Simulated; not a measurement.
# Sn5Rh3Pb, r2SCAN: a self-consistent calculation at fixed positions

Program: an electronic-structure code (development build), plane waves with its own PAW datasets. The cell is a crystal's, with a point defect. It was generated, and needn't be a real material.

## Input

Lengths are in Å, energies in eV and positions fractional. Keys for the starting density, mixing and convergence are left out.

```yaml
crystal:
  lattice:
    - [3.853531, 6.748658, -0.081449]
    - [-4.009617, 6.838774, -0.101848]
    - [0.009987, -0.051811, 3.69865]
  atoms:
    - { symbol: Sn, position: [0.729397, 0.259036, 0.513629] }
    - { symbol: Sn, position: [0.277536, 0.981601, 0.521437] }
    - { symbol: Sn, position: [0.996038, 0.749094, 0.484769] }
    - { symbol: Rh, position: [0.346755, 0.318161, 0.475542] }
    - { symbol: Rh, position: [0.638122, 0.671879, 0.477098] }
    - { symbol: Sn, position: [0.403336, 0.595171, 0.001461] }
    - { symbol: Sn, position: [0.589471, 0.003386, 0.992536] }
    - { symbol: Pb, position: [0.99964, 0.405139, 0.01693] }
    - { symbol: Rh, position: [0.030912, 0.967385, 0.979073] }
kpoints:
  mp_grid: { grid: [3, 3, 5], shift: [0.5, 0.0, 0.5] }
magnetization:
  spin_polarized: false
scf:
  occupations: { method: fermi_dirac }
  lower_state_search: "off"
hamiltonian:
  pseudopotentials: { kind: paw }
  xc: r2scan
basis:
  ecutwfc: 500
```

## Result

- Free energy: -61360.7275 eV per cell, -6817.8586 eV per atom (its zero depends on the PAW datasets)
- Energy extrapolated to zero smearing: -61360.6255 eV per cell
- Valence electrons: 135
- k-points at the start of the run: 23
- Spin: not polarised

Electrons near each atom are the smooth valence density's integral over a sphere (radii in Å: Sn 1.40, Rh 1.40, Pb 1.40). The spheres may overlap, only waves up to 11 Å⁻¹ are summed, and the values aren't ionic charges.

| Atom | Electrons |
|---|---|
| Sn 1 | 12.19 |
| Sn 2 | 12.31 |
| Sn 3 | 12.26 |
| Rh 4 | 16.12 |
| Rh 5 | 16.16 |
| Sn 6 | 12.17 |
| Sn 7 | 12.15 |
| Pb 8 | 11.98 |
| Rh 9 | 16.36 |

Long-wave Fourier components of the smooth valence density, as its integral over the cell times exp(-iG·r), in electrons:

| h k l | d, Å | Re | Im |
|---|---|---|---|
| 0 1 0 | 6.872 | 5.01 | 4.04 |
| 1 1 0 | 6.790 | 5.12 | 0.06 |
| 1 0 0 | 6.737 | -3.48 | -3.95 |
| 1 2 0 | 3.962 | 16.3 | 5.40 |
| 1 -1 0 | 3.931 | 12.2 | -6.23 |
| 2 1 0 | 3.885 | 13.9 | 2.60 |
| 0 0 1 | 3.698 | -12.7 | -1.48 |
| 0 2 0 | 3.436 | 2.69 | 5.96 |
| 2 2 0 | 3.395 | 4.00 | -0.53 |
| 2 0 0 | 3.369 | 12.1 | -3.52 |
| 1 1 -1 | 3.285 | 7.08 | -3.47 |
| 0 1 -1 | 3.281 | 7.46 | -3.52 |
| 1 0 -1 | 3.255 | 12.3 | -3.50 |
| 0 1 1 | 3.232 | 8.52 | 7.10 |

This state isn't known to be the ground state.
